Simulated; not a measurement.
# W, r2SCAN: a self-consistent calculation at fixed positions

Program: an electronic-structure code (development build), plane waves with its own PAW datasets. The cell matches entry 9006487 of the Crystallography Open Database, at 0.994 times its volume per atom.

## Input

Lengths are in Å, energies in eV and positions fractional. Keys for the starting density, mixing and convergence are left out.

```yaml
crystal:
  lattice:
    - [-1.58023083, 1.58023083, 1.58023083]
    - [1.58023083, -1.58023083, 1.58023083]
    - [1.58023083, 1.58023083, -1.58023083]
  atoms:
    - { symbol: W, position: [0.0, 0.0, 0.0] }
kpoints:
  mp_grid: { grid: [8, 8, 8], shift: [0.5, 0.5, 0.5] }
magnetization:
  spin_polarized: false
scf:
  occupations: { method: fermi_dirac }
  lower_state_search: "off"
hamiltonian:
  pseudopotentials: { kind: paw }
  xc: r2scan
basis:
  ecutwfc: 500
```

## Result

- Free energy: -10397.3010 eV per cell, -10397.3010 eV per atom (its zero depends on the PAW datasets)
- Energy extrapolated to zero smearing: -10397.2910 eV per cell
- Valence electrons: 14
- k-points at the start of the run: 26
- Spin: not polarised

Electrons near each atom are the smooth valence density's integral over a sphere (radii in Å: W 1.40). The spheres may overlap, only waves up to 11 Å⁻¹ are summed, and the values aren't ionic charges.

| Atom | Electrons |
|---|---|
| W 1 | 12.68 |

Long-wave Fourier components of the smooth valence density, as its integral over the cell times exp(-iG·r), in electrons:

| h k l | d, Å | Re | Im |
|---|---|---|---|
| 1 0 0 | 2.235 | 4.77 | 0.00 |
| 0 0 1 | 2.235 | 4.77 | 0.00 |
| 0 1 0 | 2.235 | 4.77 | 0.00 |
| 0 1 -1 | 2.235 | 4.77 | 0.00 |
| 1 0 -1 | 2.235 | 4.77 | 0.00 |
| 1 -1 0 | 2.235 | 4.77 | 0.00 |
| 1 1 -1 | 1.580 | 2.13 | 0.00 |
| 1 -1 1 | 1.580 | 2.13 | 0.00 |
| 1 -1 -1 | 1.580 | 2.13 | 0.00 |
| 1 0 1 | 1.290 | 1.00 | 0.00 |
| 1 1 0 | 1.290 | 1.00 | 0.00 |
| 0 1 1 | 1.290 | 1.00 | 0.00 |
| 0 1 -2 | 1.290 | 1.00 | 0.00 |
| 0 2 -1 | 1.290 | 1.00 | 0.00 |

This state isn't known to be the ground state.
